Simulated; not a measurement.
# PtK2Br6, PBE: a self-consistent calculation at fixed positions

Program: an electronic-structure code (development build), plane waves with its own PAW datasets. The cell is strained, with displaced atoms. It was generated, and needn't be a real material.

## Input

Lengths are in Å, energies in eV and positions fractional. Keys for the starting density, mixing and convergence are left out.

```yaml
crystal:
  lattice:
    - [-0.046343, 5.320307, 5.323899]
    - [5.263091, 0.052751, 5.224805]
    - [5.470348, 5.428471, -0.154507]
  atoms:
    - { symbol: Pt, position: [0.01485, 0.977754, 0.983333] }
    - { symbol: K, position: [0.229575, 0.266828, 0.25449] }
    - { symbol: K, position: [0.750909, 0.716012, 0.780112] }
    - { symbol: Br, position: [0.744884, 0.294707, 0.242727] }
    - { symbol: Br, position: [0.225467, 0.753868, 0.245077] }
    - { symbol: Br, position: [0.200271, 0.776858, 0.758068] }
    - { symbol: Br, position: [0.765494, 0.207954, 0.797708] }
    - { symbol: Br, position: [0.245737, 0.237255, 0.732212] }
    - { symbol: Br, position: [0.77748, 0.756085, 0.19528] }
kpoints:
  mp_grid: { grid: [3, 3, 3], shift: [0.0, 0.0, 0.0] }
magnetization:
  spin_polarized: false
scf:
  occupations: { method: fermi_dirac }
  lower_state_search: "off"
hamiltonian:
  pseudopotentials: { kind: paw }
  xc: pbe
basis:
  ecutwfc: 420
```

## Result

- Free energy: -32305.4456 eV per cell, -3589.4940 eV per atom (its zero depends on the PAW datasets)
- Energy extrapolated to zero smearing: -32305.4407 eV per cell
- Valence electrons: 78
- k-points at the start of the run: 14
- Spin: not polarised

Electrons near each atom are the smooth valence density's integral over a sphere (radii in Å: Pt 1.40, K 1.40, Br 1.40). The spheres may overlap, only waves up to 11 Å⁻¹ are summed, and the values aren't ionic charges.

| Atom | Electrons |
|---|---|
| Pt 1 | 17.04 |
| K 2 | 7.77 |
| K 3 | 7.78 |
| Br 4 | 5.96 |
| Br 5 | 6.06 |
| Br 6 | 6.18 |
| Br 7 | 6.19 |
| Br 8 | 6.01 |
| Br 9 | 6.08 |

Long-wave Fourier components of the smooth valence density, as its integral over the cell times exp(-iG·r), in electrons:

| h k l | d, Å | Re | Im |
|---|---|---|---|
| 0 0 1 | 6.373 | 20.7 | 1.45 |
| 1 0 0 | 6.204 | 20.8 | -1.10 |
| 1 1 1 | 6.133 | 16.1 | 2.36 |
| 0 1 0 | 6.054 | 14.7 | 2.26 |
| 0 1 1 | 5.384 | 10.9 | 9.37 |
| 1 1 0 | 5.347 | 11.3 | 0.62 |
| 1 0 1 | 5.346 | 11.7 | 5.34 |
| 1 0 -1 | 3.886 | 17.0 | 1.80 |
| 1 1 2 | 3.851 | 15.9 | 6.61 |
| 0 1 -1 | 3.798 | 16.7 | 0.30 |
| 2 1 1 | 3.763 | 16.5 | 1.25 |
| 1 -1 0 | 3.739 | 16.7 | -5.98 |
| 1 2 1 | 3.708 | 16.2 | 6.01 |
| 0 1 2 | 3.316 | 12.9 | 4.41 |

This state isn't known to be the ground state.
